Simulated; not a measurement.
# Sr2ReO6Mg, a composed functional: a self-consistent calculation at fixed positions

Program: an electronic-structure code (development build), plane waves with its own PAW datasets. The cell is a known structure type with other elements put in, then strained and with its atoms displaced. It was generated, and needn't be a real material.

## Input

Lengths are in Å, energies in eV and positions fractional. Keys for the starting density, mixing and convergence are left out.

```yaml
crystal:
  lattice:
    - [-0.123514, 4.075143, 3.843181]
    - [3.781812, 0.058666, 3.661]
    - [3.963876, 4.075027, -0.123398]
  atoms:
    - { symbol: Sr, position: [0.249798, 0.259775, 0.240732] }
    - { symbol: Sr, position: [0.752246, 0.748704, 0.74669] }
    - { symbol: Re, position: [0.011322, 0.997055, 0.997047] }
    - { symbol: O, position: [0.755578, 0.245233, 0.245191] }
    - { symbol: O, position: [0.238157, 0.747784, 0.254492] }
    - { symbol: O, position: [0.242285, 0.75203, 0.753014] }
    - { symbol: O, position: [0.767231, 0.240419, 0.758332] }
    - { symbol: O, position: [0.237207, 0.255224, 0.752481] }
    - { symbol: O, position: [0.753742, 0.765821, 0.241389] }
    - { symbol: Mg, position: [0.51261, 0.490775, 0.497163] }
kpoints:
  mp_grid: { grid: [4, 4, 4], shift: [0.0, 0.5, 0.0] }
magnetization:
  spin_polarized: false
scf:
  occupations: { method: gaussian, width: 0.028 }
  lower_state_search: "off"
hamiltonian:
  pseudopotentials: { kind: paw }
  xc:
    exchange: { pbe: { weight: 1.0, kappa: 0.965, mu: 0.238 } }
    correlation: lda
basis:
  ecutwfc: 420
```

## Result

- Free energy: -23601.7971 eV per cell, -2360.1797 eV per atom (its zero depends on the PAW datasets)
- Energy extrapolated to zero smearing: -23601.7957 eV per cell
- Valence electrons: 81
- k-points at the start of the run: 32
- Spin: not polarised

Electrons near each atom are the smooth valence density's integral over a sphere (radii in Å: Sr 1.40, Re 1.40, O 0.95, Mg 1.40). The spheres may overlap, only waves up to 11 Å⁻¹ are summed, and the values aren't ionic charges.

| Atom | Electrons |
|---|---|
| Sr 1 | 8.05 |
| Sr 2 | 8.06 |
| Re 3 | 14.77 |
| O 4 | 5.81 |
| O 5 | 5.78 |
| O 6 | 5.80 |
| O 7 | 5.80 |
| O 8 | 5.85 |
| O 9 | 5.84 |
| Mg 10 | 10.07 |

Long-wave Fourier components of the smooth valence density, as its integral over the cell times exp(-iG·r), in electrons:

| h k l | d, Å | Re | Im |
|---|---|---|---|
| 1 0 0 | 4.657 | 4.90 | -0.08 |
| 0 0 1 | 4.654 | 3.80 | 0.04 |
| 1 1 1 | 4.454 | 4.15 | -0.36 |
| 0 1 0 | 4.367 | 2.89 | -0.28 |
| 1 0 1 | 4.045 | 16.3 | -0.22 |
| 0 1 1 | 3.925 | 16.1 | 0.15 |
| 1 1 0 | 3.805 | 16.2 | 0.45 |
| 1 0 -1 | 2.846 | 14.4 | -1.66 |
| 1 1 2 | 2.839 | 14.4 | 0.70 |
| 1 -1 0 | 2.795 | 14.0 | -0.14 |
| 2 1 1 | 2.794 | 14.2 | -0.89 |
| 0 1 -1 | 2.750 | 13.9 | -0.19 |
| 1 2 1 | 2.630 | 13.1 | 0.70 |
| 2 0 1 | 2.438 | -0.95 | 0.27 |

This state isn't known to be the ground state.
